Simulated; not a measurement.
# Ba2Al2Ge4H2Li2Co4, a composed functional: a self-consistent calculation at fixed positions

Program: an electronic-structure code (development build), plane waves with its own PAW datasets. The cell is a stack of two films. It was generated, and needn't be a real material.

## Input

Lengths are in Å, energies in eV and positions fractional. Keys for the starting density, mixing and convergence are left out.

```yaml
crystal:
  lattice:
    - [4.204884, -0.004286, 0.009392]
    - [-0.005585, 5.441722, 0.05127]
    - [0.027289, 0.114319, 12.186673]
  atoms:
    - { symbol: Ba, position: [0.052732, 0.725001, 0.273353] }
    - { symbol: Ba, position: [0.612186, 0.756553, 0.562904] }
    - { symbol: Al, position: [0.586064, 0.275484, 0.154083] }
    - { symbol: Al, position: [0.100249, 0.285462, 0.452603] }
    - { symbol: Ge, position: [0.086669, 0.20532, 0.053283] }
    - { symbol: Ge, position: [0.639193, 0.206357, 0.368145] }
    - { symbol: H, position: [0.608255, 0.639952, 0.154124] }
    - { symbol: H, position: [0.069794, 0.599257, 0.47184] }
    - { symbol: Li, position: [0.819334, 0.093508, 0.729982] }
    - { symbol: Li, position: [0.344163, 0.586885, 0.904849] }
    - { symbol: Co, position: [0.289987, 0.821883, 0.721027] }
    - { symbol: Co, position: [0.786668, 0.364051, 0.900715] }
    - { symbol: Co, position: [0.302991, 0.388015, 0.731963] }
    - { symbol: Co, position: [0.811893, 0.867061, 0.886252] }
    - { symbol: Ge, position: [0.820908, 0.617204, 0.722335] }
    - { symbol: Ge, position: [0.288422, 0.134077, 0.910893] }
kpoints:
  mp_grid: { grid: [4, 4, 2], shift: [0.0, 0.0, 0.5] }
magnetization:
  spin_polarized: false
scf:
  occupations: { method: fermi_dirac }
  lower_state_search: "off"
hamiltonian:
  pseudopotentials: { kind: paw }
  xc: { exchange: { rpbe: 0.62, rpw86: 0.38 }, correlation: lyp }
basis:
  ecutwfc: 420
```

## Result

- Free energy: -51268.2927 eV per cell, -3204.2683 eV per atom (its zero depends on the PAW datasets)
- Energy extrapolated to zero smearing: -51268.0903 eV per cell
- Valence electrons: 158
- k-points at the start of the run: 16
- Spin: not polarised

Electrons near each atom are the smooth valence density's integral over a sphere (radii in Å: Ba 1.40, Al 1.40, Ge 1.40, H 0.66, Li 1.40, Co 1.39). The spheres may overlap, only waves up to 11 Å⁻¹ are summed, and the values aren't ionic charges.

| Atom | Electrons |
|---|---|
| Ba 1 | 7.40 |
| Ba 2 | 7.83 |
| Al 3 | 2.09 |
| Al 4 | 2.26 |
| Ge 5 | 13.64 |
| Ge 6 | 13.21 |
| H 7 | 0.66 |
| H 8 | 0.73 |
| Li 9 | 3.20 |
| Li 10 | 3.24 |
| Co 11 | 17.00 |
| Co 12 | 16.75 |
| Co 13 | 16.66 |
| Co 14 | 16.56 |
| Ge 15 | 13.79 |
| Ge 16 | 13.65 |

Long-wave Fourier components of the smooth valence density, as its integral over the cell times exp(-iG·r), in electrons:

| h k l | d, Å | Re | Im |
|---|---|---|---|
| 0 0 1 | 12.185 | 24.7 | 54.6 |
| 0 0 2 | 6.093 | -22.2 | 30.4 |
| 0 1 0 | 5.441 | -1.88 | -9.63 |
| 0 1 1 | 5.003 | -9.27 | -28.7 |
| 0 1 -1 | 4.934 | 24.1 | -10.0 |
| 1 0 0 | 4.205 | 5.68 | 4.03 |
| 0 1 2 | 4.097 | 31.8 | -14.1 |
| 0 0 3 | 4.062 | 16.7 | -7.14 |
| 0 1 -2 | 4.021 | -3.21 | -32.2 |
| 1 0 1 | 3.980 | 25.2 | -2.19 |
| 1 0 -1 | 3.969 | 10.5 | 2.50 |
| 1 0 2 | 3.468 | -20.1 | 10.4 |
| 1 0 -2 | 3.453 | 31.5 | 13.9 |
| 1 -1 0 | 3.330 | 6.46 | -9.51 |

This state isn't known to be the ground state.
